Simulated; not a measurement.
# YB6, r2SCAN: a self-consistent calculation at fixed positions

Program: an electronic-structure code (development build), plane waves with its own PAW datasets. The cell matches entry 1009054 of the Crystallography Open Database, at 1.044 times its volume per atom.

## Input

Lengths are in Å, energies in eV and positions fractional. Keys for the starting density, mixing and convergence are left out.

```yaml
crystal:
  lattice:
    - [4.172326, 0.0, 0.0]
    - [0.0, 4.172326, 0.0]
    - [0.0, 0.0, 4.172326]
  atoms:
    - { symbol: "Y", position: [0.0, 0.0, 0.0] }
    - { symbol: B, position: [0.207, 0.5, 0.5] }
    - { symbol: B, position: [0.5, 0.207, 0.5] }
    - { symbol: B, position: [0.793, 0.5, 0.5] }
    - { symbol: B, position: [0.5, 0.793, 0.5] }
    - { symbol: B, position: [0.5, 0.5, 0.207] }
    - { symbol: B, position: [0.5, 0.5, 0.793] }
kpoints:
  mp_grid: { grid: [4, 4, 4], shift: [0.0, 0.0, 0.0] }
magnetization:
  spin_polarized: false
scf:
  occupations: { method: methfessel_paxton, width: 0.1346 }
  lower_state_search: "off"
hamiltonian:
  pseudopotentials: { kind: paw }
  xc: r2scan
basis:
  ecutwfc: 500
```

## Result

- Free energy: -4801.9920 eV per cell, -685.9989 eV per atom (its zero depends on the PAW datasets)
- Energy extrapolated to zero smearing: -4801.9923 eV per cell
- Valence electrons: 29
- k-points at the start of the run: 10
- Spin: not polarised

Electrons near each atom are the smooth valence density's integral over a sphere (radii in Å: Y 1.40, B 1.15). The spheres may overlap, only waves up to 11 Å⁻¹ are summed, and the values aren't ionic charges.

| Atom | Electrons |
|---|---|
| Y 1 | 8.65 |
| B 2 | 3.61 |
| B 3 | 3.61 |
| B 4 | 3.61 |
| B 5 | 3.61 |
| B 6 | 3.61 |
| B 7 | 3.61 |

Long-wave Fourier components of the smooth valence density, as its integral over the cell times exp(-iG·r), in electrons:

| h k l | d, Å | Re | Im |
|---|---|---|---|
| 0 0 1 | 4.172 | -0.11 | 0.00 |
| 0 1 0 | 4.172 | -0.11 | 0.00 |
| 1 0 0 | 4.172 | -0.11 | 0.00 |
| 0 1 1 | 2.950 | 6.33 | 0.00 |
| 0 1 -1 | 2.950 | 6.33 | 0.00 |
| 1 0 1 | 2.950 | 6.33 | 0.00 |
| 1 0 -1 | 2.950 | 6.33 | 0.00 |
| 1 1 0 | 2.950 | 6.33 | 0.00 |
| 1 -1 0 | 2.950 | 6.33 | 0.00 |
| 1 1 1 | 2.409 | 5.44 | 0.00 |
| 1 1 -1 | 2.409 | 5.44 | 0.00 |
| 1 -1 1 | 2.409 | 5.44 | 0.00 |
| 1 -1 -1 | 2.409 | 5.44 | 0.00 |
| 0 0 2 | 2.086 | 4.52 | 0.00 |

This state isn't known to be the ground state.
